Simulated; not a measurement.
# NaBiF3, r2SCAN: a self-consistent calculation at fixed positions

Program: an electronic-structure code (development build), plane waves with its own PAW datasets. The cell is a known structure type with other elements put in, at an estimated volume, with no exact symmetry. It was generated, and needn't be a real material.

## Input

Lengths are in Å, energies in eV and positions fractional. Keys for the starting density, mixing and convergence are left out.

```yaml
crystal:
  lattice:
    - [3.9943971, 0.00754849, -0.06663063]
    - [0.00754849, 3.96289639, 0.02248399]
    - [-0.06663063, 0.02248399, 3.92201116]
  atoms:
    - { symbol: Na, position: [0.497154, 0.484716, 0.494701] }
    - { symbol: Bi, position: [0.985509, 0.056333, 0.042402] }
    - { symbol: F, position: [0.543241, 0.978601, 0.015304] }
    - { symbol: F, position: [0.977666, 0.521875, 0.971591] }
    - { symbol: F, position: [0.016704, 0.011241, 0.538924] }
kpoints:
  mp_grid: { grid: [5, 5, 5], shift: [0.0, 0.0, 0.0] }
magnetization:
  spin_polarized: false
scf:
  occupations: { method: tetrahedron }
  lower_state_search: "off"
hamiltonian:
  pseudopotentials: { kind: paw }
  xc: r2scan
basis:
  ecutwfc: 500
```

## Result

- Free energy: -16322.4410 eV per cell, -3264.4882 eV per atom (its zero depends on the PAW datasets)
- Valence electrons: 45
- k-points at the start of the run: 63
- Spin: not polarised

Electrons near each atom are the smooth valence density's integral over a sphere (radii in Å: Na 1.40, Bi 1.40, F 0.96). The spheres may overlap, only waves up to 11 Å⁻¹ are summed, and the values aren't ionic charges.

| Atom | Electrons |
|---|---|
| Na 1 | 8.38 |
| Bi 2 | 14.10 |
| F 3 | 6.97 |
| F 4 | 6.95 |
| F 5 | 6.95 |

Long-wave Fourier components of the smooth valence density, as its integral over the cell times exp(-iG·r), in electrons:

| h k l | d, Å | Re | Im |
|---|---|---|---|
| 1 0 0 | 3.993 | 8.84 | 2.54 |
| 0 1 0 | 3.963 | 8.09 | -2.94 |
| 0 0 1 | 3.920 | 8.36 | -0.94 |
| 1 0 -1 | 2.846 | 8.33 | 2.43 |
| 1 1 0 | 2.818 | 8.21 | -1.47 |
| 1 -1 0 | 2.807 | 8.48 | 3.01 |
| 0 1 1 | 2.803 | 7.34 | -1.82 |
| 0 1 -1 | 2.771 | 8.63 | 1.72 |
| 1 0 1 | 2.751 | 8.61 | 4.27 |
| 1 -1 -1 | 2.317 | -14.9 | 4.37 |
| 1 1 -1 | 2.305 | -13.9 | 0.20 |
| 1 1 1 | 2.272 | -14.0 | -1.63 |
| 1 -1 1 | 2.248 | -12.7 | 2.58 |
| 2 0 0 | 1.996 | 21.0 | -0.91 |

This state isn't known to be the ground state.
